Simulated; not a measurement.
# LaSb, PBE: a self-consistent calculation at fixed positions

Program: an electronic-structure code (development build), plane waves with its own PAW datasets. The cell is a known structure type with other elements put in, at an estimated volume. It was generated, and needn't be a real material.

## Input

Lengths are in Å, energies in eV and positions fractional. Keys for the starting density, mixing and convergence are left out.

```yaml
crystal:
  lattice:
    - [0.0, 3.283249, 3.283249]
    - [3.283249, 0.0, 3.283249]
    - [3.283249, 3.283249, 0.0]
  atoms:
    - { symbol: La, position: [0.0, 0.0, 0.0] }
    - { symbol: Sb, position: [0.5, 0.5, 0.5] }
kpoints:
  mp_grid: { grid: [5, 5, 5], shift: [0.0, 0.0, 0.0] }
magnetization:
  spin_polarized: false
scf:
  occupations: { method: fermi_dirac }
  lower_state_search: "off"
hamiltonian:
  pseudopotentials: { kind: paw }
  xc: pbe
basis:
  ecutwfc: 420
```

## Result

- Free energy: -12737.1284 eV per cell, -6368.5642 eV per atom (its zero depends on the PAW datasets)
- Energy extrapolated to zero smearing: -12737.1200 eV per cell
- Valence electrons: 26
- k-points at the start of the run: 10
- Spin: not polarised

Electrons near each atom are the smooth valence density's integral over a sphere (radii in Å: La 1.40, Sb 1.40). The spheres may overlap, only waves up to 11 Å⁻¹ are summed, and the values aren't ionic charges.

| Atom | Electrons |
|---|---|
| La 1 | 8.14 |
| Sb 2 | 13.25 |

Long-wave Fourier components of the smooth valence density, as its integral over the cell times exp(-iG·r), in electrons:

| h k l | d, Å | Re | Im |
|---|---|---|---|
| 0 0 1 | 3.791 | -5.08 | 0.00 |
| 0 1 0 | 3.791 | -5.08 | 0.00 |
| 1 0 0 | 3.791 | -5.08 | 0.00 |
| 1 1 1 | 3.791 | -5.08 | 0.00 |
| 0 1 1 | 3.283 | 14.1 | 0.00 |
| 1 0 1 | 3.283 | 14.1 | 0.00 |
| 1 1 0 | 3.283 | 14.1 | 0.00 |
| 0 1 -1 | 2.322 | 9.21 | 0.00 |
| 1 0 -1 | 2.322 | 9.21 | 0.00 |
| 1 1 2 | 2.322 | 9.21 | 0.00 |
| 1 2 1 | 2.322 | 9.21 | 0.00 |
| 1 -1 0 | 2.322 | 9.21 | 0.00 |
| 2 1 1 | 2.322 | 9.21 | 0.00 |
| 0 1 2 | 1.980 | -4.29 | 0.00 |

This state isn't known to be the ground state.
